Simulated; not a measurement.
# La2Fe2As2O2, r2SCAN: a self-consistent calculation at fixed positions

Program: an electronic-structure code (development build), plane waves with its own PAW datasets. The cell is strained, with displaced atoms. It was generated, and needn't be a real material.

## Input

Lengths are in Å, energies in eV and positions fractional. Keys for the starting density, mixing and convergence are left out.

```yaml
crystal:
  lattice:
    - [4.019833, -0.0691, -0.021841]
    - [-0.0691, 4.073555, 0.057728]
    - [-0.047311, 0.125044, 8.711314]
  atoms:
    - { symbol: La, position: [0.219837, 0.207435, 0.130606] }
    - { symbol: La, position: [0.730192, 0.774845, 0.837774] }
    - { symbol: Fe, position: [0.768019, 0.270675, 0.506497] }
    - { symbol: Fe, position: [0.220677, 0.685105, 0.50464] }
    - { symbol: As, position: [0.18683, 0.206109, 0.672943] }
    - { symbol: As, position: [0.732631, 0.725897, 0.356915] }
    - { symbol: O, position: [0.821094, 0.271858, 0.984581] }
    - { symbol: O, position: [0.229992, 0.778962, 0.008024] }
kpoints:
  mp_grid: { grid: [5, 5, 2], shift: [0.5, 0.5, 0.5] }
magnetization:
  spin_polarized: false
scf:
  occupations: { method: gaussian, width: 0.0183 }
  lower_state_search: "off"
hamiltonian:
  pseudopotentials: { kind: paw }
  xc: r2scan
basis:
  ecutwfc: 500
```

## Result

- Free energy: -32374.4538 eV per cell, -4046.8067 eV per atom (its zero depends on the PAW datasets)
- Energy extrapolated to zero smearing: -32374.4534 eV per cell
- Valence electrons: 96
- k-points at the start of the run: 25
- Spin: not polarised

Electrons near each atom are the smooth valence density's integral over a sphere (radii in Å: La 1.40, Fe 1.40, As 1.40, O 0.95). The spheres may overlap, only waves up to 11 Å⁻¹ are summed, and the values aren't ionic charges.

| Atom | Electrons |
|---|---|
| La 1 | 8.55 |
| La 2 | 8.22 |
| Fe 3 | 15.92 |
| Fe 4 | 15.79 |
| As 5 | 14.38 |
| As 6 | 14.36 |
| O 7 | 5.79 |
| O 8 | 5.78 |

Long-wave Fourier components of the smooth valence density, as its integral over the cell times exp(-iG·r), in electrons:

| h k l | d, Å | Re | Im |
|---|---|---|---|
| 0 0 1 | 8.708 | -22.9 | 3.93 |
| 0 0 2 | 4.354 | 24.5 | -0.31 |
| 0 1 0 | 4.071 | -2.71 | -0.61 |
| 1 0 0 | 4.018 | 10.5 | 0.50 |
| 0 1 1 | 3.728 | 19.0 | 1.69 |
| 1 0 -1 | 3.663 | -10.6 | -7.43 |
| 0 1 -1 | 3.648 | -3.05 | -5.18 |
| 1 0 1 | 3.634 | 6.90 | 0.26 |
| 0 1 2 | 3.016 | -31.7 | -3.11 |
| 1 0 -2 | 2.968 | 29.8 | 6.49 |
| 1 0 2 | 2.938 | -21.3 | -4.10 |
| 0 1 -2 | 2.933 | 16.2 | 4.95 |
| 1 -1 0 | 2.909 | -3.62 | 3.83 |
| 0 0 3 | 2.903 | -1.58 | -4.54 |

This state isn't known to be the ground state.
